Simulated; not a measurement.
# Cd2Ti2O6, PBE +U: a self-consistent calculation at fixed positions

Program: an electronic-structure code (development build), plane waves with its own PAW datasets. The cell is strained, with displaced atoms. It was generated, and needn't be a real material.

## Input

Lengths are in Å, energies in eV and positions fractional. Keys for the starting density, mixing and convergence are left out.

```yaml
crystal:
  lattice:
    - [2.350647, -1.934182, -4.410911]
    - [-0.045754, 2.81403, -4.257102]
    - [3.412067, 1.867846, 4.427305]
  atoms:
    - { symbol: Cd, position: [0.315226, 0.349783, 0.026807], spin: 0.0 }
    - { symbol: Cd, position: [0.607195, 0.691023, 0.951324], spin: 0.0 }
    - { symbol: Ti, position: [0.190057, 0.139328, 0.461118], spin: 1.0 }
    - { symbol: Ti, position: [0.818423, 0.837588, 0.541483], spin: 1.0 }
    - { symbol: O, position: [0.576515, 0.941316, 0.766256], spin: 0.0 }
    - { symbol: O, position: [0.30743, 0.501941, 0.790287], spin: 0.0 }
    - { symbol: O, position: [0.958777, 0.253463, 0.797064], spin: 0.0 }
    - { symbol: O, position: [0.486841, 0.022042, 0.242213], spin: 0.0 }
    - { symbol: O, position: [0.710187, 0.489431, 0.211843], spin: 0.0 }
    - { symbol: O, position: [0.01306, 0.701999, 0.222334], spin: 0.0 }
kpoints:
  mp_grid: { grid: [4, 4, 4], shift: [0.5, 0.5, 0.0] }
magnetization:
  spin_polarized: true
scf:
  occupations: { method: fermi_dirac }
  lower_state_search: "off"
hamiltonian:
  pseudopotentials: { kind: paw }
  xc: pbe
  hubbard:
    projectors: all-electron-ortho-atomic
    sites: [{ species: Ti, l: d, u_eff: 5.74 }]
basis:
  ecutwfc: 420
```

## Result

- Free energy: -24899.2604 eV per cell, -2489.9260 eV per atom (its zero depends on the PAW datasets)
- Energy extrapolated to zero smearing: -24899.1983 eV per cell
- Valence electrons: 100
- k-points at the start of the run: 32
- Spin: collinear
- Total spin moment of the cell: about 0.8 μB

Electrons near each atom are the smooth valence density's integral over a sphere (radii in Å: Cd 1.40, Ti 1.40, O 0.95). The spheres may overlap, only waves up to 11 Å⁻¹ are summed, and the values aren't ionic charges. The spin moments are the program's own, from other spheres that don't overlap.

| Atom | Electrons | Spin moment, μB |
|---|---|---|
| Cd 1 | 19.81 | -0.02 |
| Cd 2 | 20.14 | -0.03 |
| Ti 3 | 10.65 | 0.76 |
| Ti 4 | 10.99 | 0.01 |
| O 5 | 5.78 | -0.02 |
| O 6 | 5.86 | -0.05 |
| O 7 | 5.70 | -0.03 |
| O 8 | 5.81 | -0.02 |
| O 9 | 5.72 | -0.06 |
| O 10 | 5.70 | -0.05 |

Long-wave Fourier components of the smooth valence density, as its integral over the cell times exp(-iG·r), in electrons:

| h k l | d, Å | Re | Im |
|---|---|---|---|
| 0 0 1 | 4.946 | 20.5 | 2.20 |
| 1 0 0 | 4.426 | -15.0 | -1.84 |
| 1 1 -1 | 4.350 | -6.89 | -3.36 |
| 0 1 0 | 4.270 | -7.04 | 3.24 |
| 1 0 -1 | 4.027 | -19.2 | -1.39 |
| 0 1 -1 | 3.837 | -22.6 | -0.56 |
| 1 1 0 | 3.780 | -27.5 | -1.11 |
| 1 1 -2 | 2.918 | -26.2 | -2.02 |
| 1 0 1 | 2.861 | -22.5 | -5.65 |
| 0 1 1 | 2.845 | -23.7 | 0.88 |
| 2 1 -1 | 2.674 | 23.4 | 5.30 |
| 1 -1 0 | 2.656 | 27.8 | 9.79 |
| 1 2 -1 | 2.551 | 24.8 | -0.88 |
| 1 0 -2 | 2.548 | -5.28 | -2.89 |

This state isn't known to be the ground state.
